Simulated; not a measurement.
# Au2Pr2Sb2, r2SCAN: a self-consistent calculation at fixed positions

Program: an electronic-structure code (development build), plane waves with its own PAW datasets. The cell is disordered. It was generated, and needn't be a real material.

## Input

Lengths are in Å, energies in eV and positions fractional. Keys for the starting density, mixing and convergence are left out.

```yaml
crystal:
  lattice:
    - [7.259, 0.425229, -0.689484]
    - [-0.59474, 5.224246, 0.733726]
    - [-0.142326, 0.386718, 4.805653]
  atoms:
    - { symbol: Au, position: [0.797148, 0.665287, 0.361335] }
    - { symbol: Au, position: [0.494899, 0.445028, 0.660951] }
    - { symbol: Pr, position: [0.099536, 0.239474, 0.390482] }
    - { symbol: Pr, position: [0.321123, 0.827908, 0.024551] }
    - { symbol: Sb, position: [0.723046, 0.924012, 0.784421] }
    - { symbol: Sb, position: [0.660369, 0.199944, 0.206618] }
kpoints:
  mp_grid: { grid: [3, 4, 4], shift: [0.0, 0.5, 0.0] }
magnetization:
  spin_polarized: false
scf:
  occupations: { method: fermi_dirac }
  lower_state_search: standard
hamiltonian:
  pseudopotentials: { kind: paw }
  xc: r2scan
basis:
  ecutwfc: 500
```

## Result

- Free energy: -53220.2241 eV per cell, -8870.0374 eV per atom (its zero depends on the PAW datasets)
- Energy extrapolated to zero smearing: -53219.8617 eV per cell
- Valence electrons: 94
- k-points at the start of the run: 24
- Spin: not polarised

Electrons near each atom are the smooth valence density's integral over a sphere (radii in Å: Au 1.40, Pr 1.40, Sb 1.40). The spheres may overlap, only waves up to 11 Å⁻¹ are summed, and the values aren't ionic charges.

| Atom | Electrons |
|---|---|
| Au 1 | 17.89 |
| Au 2 | 17.84 |
| Pr 3 | 10.35 |
| Pr 4 | 10.37 |
| Sb 5 | 13.13 |
| Sb 6 | 13.20 |

Long-wave Fourier components of the smooth valence density, as the integral over the cell of the density times exp(-iG·r), in electrons:

| h k l | d, Å | Re | Im |
|---|---|---|---|
| 1 0 0 | 7.246 | -17.7 | 24.5 |
| 0 1 0 | 5.174 | -3.59 | 1.28 |
| 0 0 1 | 4.678 | -10.7 | -5.40 |
| 1 -1 0 | 4.298 | 13.7 | -1.60 |
| 1 0 -1 | 4.137 | -10.9 | 8.05 |
| 1 1 0 | 4.129 | 0.22 | 6.21 |
| 0 1 1 | 3.911 | 12.9 | 4.72 |
| 1 0 1 | 3.752 | 0.52 | -21.2 |
| 1 -1 -1 | 3.631 | -12.3 | -9.23 |
| 2 0 0 | 3.623 | -13.7 | -4.98 |
| 1 1 1 | 3.280 | -2.46 | 11.4 |
| 0 1 -1 | 3.151 | 19.2 | 4.13 |
| 2 -1 0 | 3.029 | 4.70 | 9.83 |
| 2 0 -1 | 3.025 | -4.43 | -11.3 |

This state isn't known to be the ground state. Spin polarisation was switched off, and a magnetic state may lie much lower.
